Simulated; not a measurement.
# Rb2Ga2Cd2S8Be, a composed functional: a self-consistent calculation at fixed positions

Program: an electronic-structure code (development build), plane waves with its own PAW datasets. The cell is a crystal's, with a point defect. It was generated, and needn't be a real material.

## Input

Lengths are in Å, energies in eV and positions fractional. Keys for the starting density, mixing and convergence are left out.

```yaml
crystal:
  lattice:
    - [-10.664992, 0.12592, 0.231055]
    - [-0.009964, -5.545191, 3.111802]
    - [-0.134776, 5.667859, 3.305898]
  atoms:
    - { symbol: Rb, position: [0.007715, 0.015455, 0.016872] }
    - { symbol: Rb, position: [0.511288, 0.982497, 0.986344] }
    - { symbol: Ga, position: [0.76866, 0.7023, 0.305301] }
    - { symbol: Ga, position: [0.256104, 0.340324, 0.741079] }
    - { symbol: Cd, position: [0.760921, 0.391762, 0.742513] }
    - { symbol: Cd, position: [0.253446, 0.721045, 0.379097] }
    - { symbol: S, position: [0.926987, 0.511616, 0.040467] }
    - { symbol: S, position: [0.0857, 0.044642, 0.509277] }
    - { symbol: S, position: [0.574551, 0.530977, 0.087558] }
    - { symbol: S, position: [0.453804, 0.106247, 0.537097] }
    - { symbol: S, position: [0.75727, 0.101612, 0.272511] }
    - { symbol: S, position: [0.252192, 0.289805, 0.076562] }
    - { symbol: S, position: [0.731961, 0.799079, 0.69724] }
    - { symbol: S, position: [0.268377, 0.673093, 0.811779] }
    - { symbol: Be, position: [0.387535, 0.482194, 0.563761] }
kpoints:
  mp_grid: { grid: [2, 4, 3], shift: [0.5, 0.5, 0.5] }
magnetization:
  spin_polarized: false
scf:
  occupations: { method: fermi_dirac }
  lower_state_search: "off"
hamiltonian:
  pseudopotentials: { kind: paw }
  xc:
    exchange: { pbe: { weight: 1.0, kappa: 0.519, mu: 0.1876 } }
    correlation: pbesol
basis:
  ecutwfc: 420
```

## Result

- Free energy: -37766.7162 eV per cell, -2517.7811 eV per atom (its zero depends on the PAW datasets)
- Energy extrapolated to zero smearing: -37766.5359 eV per cell
- Valence electrons: 134
- k-points at the start of the run: 12
- Spin: not polarised

Electrons near each atom are the smooth valence density's integral over a sphere (radii in Å: Rb 1.40, Ga 1.40, Cd 1.40, S 1.32, Be 1.31). The spheres may overlap, only waves up to 11 Å⁻¹ are summed, and the values aren't ionic charges.

| Atom | Electrons |
|---|---|
| Rb 1 | 7.50 |
| Rb 2 | 7.53 |
| Ga 3 | 12.04 |
| Ga 4 | 12.60 |
| Cd 5 | 18.62 |
| Cd 6 | 18.70 |
| S 7 | 5.26 |
| S 8 | 5.15 |
| S 9 | 5.09 |
| S 10 | 5.11 |
| S 11 | 5.08 |
| S 12 | 5.26 |
| S 13 | 5.18 |
| S 14 | 5.73 |
| Be 15 | 1.91 |

Long-wave Fourier components of the smooth valence density, as its integral over the cell times exp(-iG·r), in electrons:

| h k l | d, Å | Re | Im |
|---|---|---|---|
| 1 0 0 | 10.655 | -1.04 | -0.43 |
| 0 0 1 | 5.652 | -2.17 | 6.03 |
| 0 1 -1 | 5.603 | -31.3 | 0.95 |
| 0 1 0 | 5.480 | -12.8 | 5.51 |
| 2 0 0 | 5.328 | -49.5 | 5.05 |
| 1 0 1 | 5.098 | -1.60 | 6.08 |
| 1 -1 1 | 5.004 | 12.0 | 0.94 |
| 1 1 0 | 4.927 | 3.65 | -6.20 |
| 1 1 -1 | 4.915 | -17.0 | -0.06 |
| 1 0 -1 | 4.894 | 3.94 | 11.2 |
| 1 -1 0 | 4.822 | -2.91 | -5.01 |
| 2 0 1 | 3.976 | 22.0 | -9.09 |
| 2 -1 1 | 3.903 | 30.6 | -4.63 |
| 2 1 0 | 3.872 | 32.4 | -16.0 |

This state isn't known to be the ground state.
